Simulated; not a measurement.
# RuO2, PBEsol: a self-consistent calculation at fixed positions

Program: an electronic-structure code (development build), plane waves with its own PAW datasets. The cell is a crystal's, with a point defect. It was generated, and needn't be a real material.

## Input

Lengths are in Å, energies in eV and positions fractional. Keys for the starting density, mixing and convergence are left out.

```yaml
crystal:
  lattice:
    - [1.518095, 2.631401, 0.002165]
    - [-1.529684, 2.638093, 0.005511]
    - [-0.002232, -1.748423, 5.532417]
  atoms:
    - { symbol: Ru, position: [0.547782, 0.511708, 0.490797] }
    - { symbol: O, position: [0.159715, 0.227541, 0.724577] }
    - { symbol: O, position: [0.731697, 0.737956, 0.314739] }
kpoints:
  mp_grid: { grid: [7, 7, 3], shift: [0.5, 0.0, 0.0] }
magnetization:
  spin_polarized: false
scf:
  occupations: { method: fermi_dirac, width: 0.0612 }
  lower_state_search: "off"
hamiltonian:
  pseudopotentials: { kind: paw }
  xc: pbesol
basis:
  ecutwfc: 420
```

## Result

- Free energy: -6933.8715 eV per cell, -2311.2905 eV per atom (its zero depends on the PAW datasets)
- Energy extrapolated to zero smearing: -6933.8415 eV per cell
- Valence electrons: 28
- k-points at the start of the run: 74
- Spin: not polarised

Electrons near each atom are the smooth valence density's integral over a sphere (radii in Å: Ru 1.40, O 0.95). The spheres may overlap, only waves up to 11 Å⁻¹ are summed, and the values aren't ionic charges.

| Atom | Electrons |
|---|---|
| Ru 1 | 15.87 |
| O 2 | 5.50 |
| O 3 | 5.75 |

Long-wave Fourier components of the smooth valence density, as its integral over the cell times exp(-iG·r), in electrons:

| h k l | d, Å | Re | Im |
|---|---|---|---|
| 0 0 1 | 5.535 | -16.3 | -0.34 |
| 0 0 2 | 2.768 | 2.09 | 2.75 |
| 0 1 0 | 2.612 | -8.01 | 0.65 |
| 1 1 -1 | 2.601 | -7.34 | 3.59 |
| 1 0 0 | 2.601 | -6.20 | 3.06 |
| 0 1 -1 | 2.516 | 0.74 | -2.78 |
| 1 1 0 | 2.513 | 0.74 | -6.17 |
| 1 0 -1 | 2.510 | 0.62 | -6.26 |
| 0 1 1 | 2.233 | 13.2 | -0.19 |
| 1 0 1 | 2.223 | 12.3 | -0.35 |
| 1 1 -2 | 2.222 | 11.0 | 0.87 |
| 1 1 1 | 2.067 | -2.79 | 3.01 |
| 0 1 -2 | 2.065 | -3.13 | 2.27 |
| 1 0 -2 | 2.064 | -3.85 | 3.65 |

This state isn't known to be the ground state.
